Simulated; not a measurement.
# Si4As8, PBE: a self-consistent calculation at fixed positions

Program: an electronic-structure code (development build), plane waves with its own PAW datasets. The cell is strained, with displaced atoms. It was generated, and needn't be a real material.

## Input

Lengths are in Å, energies in eV and positions fractional. Keys for the starting density, mixing and convergence are left out.

```yaml
crystal:
  lattice:
    - [6.049303, -0.079654, 0.04699]
    - [-0.079654, 5.967892, -0.0104]
    - [0.04699, -0.0104, 5.770988]
  atoms:
    - { symbol: Si, position: [0.998727, 0.012762, 0.989746] }
    - { symbol: Si, position: [0.502267, 0.994901, 0.516741] }
    - { symbol: Si, position: [0.495284, 0.497506, 0.018119] }
    - { symbol: Si, position: [0.008225, 0.486469, 0.482061] }
    - { symbol: As, position: [0.398212, 0.392723, 0.408438] }
    - { symbol: As, position: [0.114615, 0.618911, 0.871044] }
    - { symbol: As, position: [0.889698, 0.101454, 0.614374] }
    - { symbol: As, position: [0.608733, 0.896563, 0.122163] }
    - { symbol: As, position: [0.607924, 0.630453, 0.638144] }
    - { symbol: As, position: [0.890333, 0.409925, 0.109289] }
    - { symbol: As, position: [0.1251, 0.890901, 0.396692] }
    - { symbol: As, position: [0.380823, 0.116264, 0.88498] }
kpoints:
  mp_grid: { grid: [3, 3, 3], shift: [0.0, 0.5, 0.0] }
magnetization:
  spin_polarized: false
scf:
  occupations: { method: fermi_dirac }
  lower_state_search: "off"
hamiltonian:
  pseudopotentials: { kind: paw }
  xc: pbe
basis:
  ecutwfc: 420
```

## Result

- Free energy: -41390.5369 eV per cell, -3449.2114 eV per atom (its zero depends on the PAW datasets)
- Energy extrapolated to zero smearing: -41390.5019 eV per cell
- Valence electrons: 136
- k-points at the start of the run: 14
- Spin: not polarised

Electrons near each atom are the smooth valence density's integral over a sphere (radii in Å: Si 1.40, As 1.40). The spheres may overlap, only waves up to 11 Å⁻¹ are summed, and the values aren't ionic charges.

| Atom | Electrons |
|---|---|
| Si 1 | 3.53 |
| Si 2 | 3.70 |
| Si 3 | 3.56 |
| Si 4 | 3.56 |
| As 5 | 14.36 |
| As 6 | 14.32 |
| As 7 | 14.42 |
| As 8 | 14.26 |
| As 9 | 14.35 |
| As 10 | 14.39 |
| As 11 | 14.31 |
| As 12 | 14.36 |

Long-wave Fourier components of the smooth valence density, as its integral over the cell times exp(-iG·r), in electrons:

| h k l | d, Å | Re | Im |
|---|---|---|---|
| 1 0 0 | 6.047 | -1.19 | -1.67 |
| 0 1 0 | 5.966 | 1.02 | 2.60 |
| 0 0 1 | 5.770 | -1.34 | 4.19 |
| 1 -1 0 | 4.304 | 0.10 | -0.49 |
| 1 0 1 | 4.208 | 1.92 | 2.23 |
| 1 1 0 | 4.192 | -1.10 | -0.35 |
| 0 1 -1 | 4.154 | -0.68 | 0.01 |
| 1 0 -1 | 4.142 | -0.85 | 1.63 |
| 0 1 1 | 4.141 | -2.96 | -0.57 |
| 1 -1 1 | 3.473 | -32.6 | 1.52 |
| 1 -1 -1 | 3.428 | -30.5 | -5.25 |
| 1 1 1 | 3.406 | -34.1 | -0.48 |
| 1 1 -1 | 3.378 | -32.0 | -3.13 |
| 2 0 0 | 3.024 | 17.3 | -0.35 |

This state isn't known to be the ground state.
